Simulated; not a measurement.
# Co2Sc4, PBE: a self-consistent calculation at fixed positions

Program: an electronic-structure code (development build), plane waves with its own PAW datasets. The cell is disordered. It was generated, and needn't be a real material.

## Input

Lengths are in Å, energies in eV and positions fractional. Keys for the starting density, mixing and convergence are left out.

```yaml
crystal:
  lattice:
    - [5.471803, 0.457832, -0.816266]
    - [0.153273, 5.626523, -0.04411]
    - [-0.286748, 0.29906, 4.113243]
  atoms:
    - { symbol: Co, position: [0.113107, 0.3179, 0.83873] }
    - { symbol: Co, position: [0.087827, 0.099969, 0.343124] }
    - { symbol: Sc, position: [0.475327, 0.954705, 0.117859] }
    - { symbol: Sc, position: [0.404205, 0.425987, 0.410968] }
    - { symbol: Sc, position: [0.865643, 0.545372, 0.263547] }
    - { symbol: Sc, position: [0.853721, 0.909315, 0.740686] }
kpoints:
  mp_grid: { grid: [4, 3, 5], shift: [0.5, 0.5, 0.0] }
magnetization:
  spin_polarized: false
scf:
  occupations: { method: fermi_dirac }
  lower_state_search: "off"
hamiltonian:
  pseudopotentials: { kind: paw }
  xc: pbe
basis:
  ecutwfc: 420
```

## Result

- Free energy: -18793.8283 eV per cell, -3132.3047 eV per atom (its zero depends on the PAW datasets)
- Energy extrapolated to zero smearing: -18793.6715 eV per cell
- Valence electrons: 78
- k-points at the start of the run: 30
- Spin: not polarised

Electrons near each atom are the smooth valence density's integral over a sphere (radii in Å: Co 1.39, Sc 1.40). The spheres may overlap, only waves up to 11 Å⁻¹ are summed, and the values aren't ionic charges.

| Atom | Electrons |
|---|---|
| Co 1 | 16.68 |
| Co 2 | 16.68 |
| Sc 3 | 9.60 |
| Sc 4 | 9.55 |
| Sc 5 | 9.70 |
| Sc 6 | 9.61 |

Long-wave Fourier components of the smooth valence density, as its integral over the cell times exp(-iG·r), in electrons:

| h k l | d, Å | Re | Im |
|---|---|---|---|
| 0 1 0 | 5.573 | 5.64 | -17.2 |
| 1 0 0 | 5.385 | 20.0 | -10.8 |
| 1 1 0 | 4.143 | -17.1 | -12.1 |
| 0 0 1 | 4.027 | -2.34 | -9.18 |
| 1 -1 0 | 3.649 | 21.4 | 12.2 |
| 1 0 -1 | 3.625 | -0.17 | -5.59 |
| 0 1 1 | 3.410 | 3.10 | -0.94 |
| 0 1 -1 | 3.135 | -0.46 | 4.12 |
| 1 1 -1 | 3.047 | -1.32 | 2.45 |
| 1 -1 -1 | 3.031 | 1.22 | 4.08 |
| 1 0 1 | 2.934 | -2.88 | 6.45 |
| 0 2 0 | 2.786 | 11.6 | 7.68 |
| 1 1 1 | 2.751 | -26.9 | -8.16 |
| 2 0 0 | 2.693 | 12.3 | -4.00 |

This state isn't known to be the ground state.
